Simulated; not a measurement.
# RbO8AuSe2, LDA: a self-consistent calculation at fixed positions

Program: an electronic-structure code (development build), plane waves with its own PAW datasets. The cell is strained, with displaced atoms. It was generated, and needn't be a real material.

## Input

Lengths are in Å, energies in eV and positions fractional. Keys for the starting density, mixing and convergence are left out.

```yaml
crystal:
  lattice:
    - [-0.008313, 5.266157, 0.197871]
    - [5.232459, -2.641657, -0.09758]
    - [3.190447, -0.255822, -6.543319]
  atoms:
    - { symbol: Rb, position: [0.512164, 0.02191, 0.491715] }
    - { symbol: O, position: [0.664648, 0.349795, 0.070871] }
    - { symbol: O, position: [0.313263, 0.633103, 0.93106] }
    - { symbol: Au, position: [0.994575, 0.995653, 0.004167] }
    - { symbol: O, position: [0.353006, 0.221667, 0.788484] }
    - { symbol: O, position: [0.117783, 0.75398, 0.207028] }
    - { symbol: O, position: [0.628116, 0.760778, 0.213904] }
    - { symbol: O, position: [0.861529, 0.227541, 0.792993] }
    - { symbol: Se, position: [0.693597, 0.403383, 0.843819] }
    - { symbol: Se, position: [0.305695, 0.604595, 0.151908] }
    - { symbol: O, position: [0.862889, 0.719364, 0.666675] }
    - { symbol: O, position: [0.171138, 0.308844, 0.321263] }
kpoints:
  mp_grid: { grid: [4, 4, 3], shift: [0.5, 0.5, 0.5] }
magnetization:
  spin_polarized: false
scf:
  occupations: { method: fermi_dirac }
  lower_state_search: "off"
hamiltonian:
  pseudopotentials: { kind: paw }
  xc: lda
basis:
  ecutwfc: 420
```

## Result

- Free energy: -31231.4920 eV per cell, -2602.6243 eV per atom (its zero depends on the PAW datasets)
- Energy extrapolated to zero smearing: -31231.4919 eV per cell
- Valence electrons: 108
- k-points at the start of the run: 24
- Spin: not polarised

Electrons near each atom are the smooth valence density's integral over a sphere (radii in Å: Rb 1.40, O 0.95, Au 1.40, Se 1.40). The spheres may overlap, only waves up to 11 Å⁻¹ are summed, and the values aren't ionic charges.

| Atom | Electrons |
|---|---|
| Rb 1 | 7.44 |
| O 2 | 5.85 |
| O 3 | 5.86 |
| Au 4 | 18.34 |
| O 5 | 5.66 |
| O 6 | 5.77 |
| O 7 | 5.76 |
| O 8 | 5.71 |
| Se 9 | 18.13 |
| Se 10 | 19.08 |
| O 11 | 5.75 |
| O 12 | 5.96 |

Long-wave Fourier components of the smooth valence density, as its integral over the cell times exp(-iG·r), in electrons:

| h k l | d, Å | Re | Im |
|---|---|---|---|
| 0 0 1 | 6.530 | 36.1 | -0.89 |
| 0 1 1 | 4.990 | 13.4 | 1.65 |
| 0 1 0 | 4.698 | -7.12 | 0.08 |
| 1 0 0 | 4.647 | 1.67 | 0.02 |
| 1 -1 0 | 4.528 | 4.25 | -0.64 |
| 1 -1 -1 | 4.323 | -13.6 | 0.79 |
| 1 0 1 | 4.087 | -13.7 | 0.26 |
| 1 0 -1 | 3.543 | 28.0 | -1.24 |
| 0 1 2 | 3.494 | 43.9 | -0.60 |
| 1 -1 1 | 3.316 | 27.5 | 0.72 |
| 0 0 2 | 3.265 | -6.51 | -0.70 |
| 0 1 -1 | 3.205 | -23.2 | -0.02 |
| 1 -1 -2 | 3.084 | -2.91 | 0.63 |
| 1 -2 -1 | 2.911 | 41.9 | 1.26 |

This state isn't known to be the ground state.
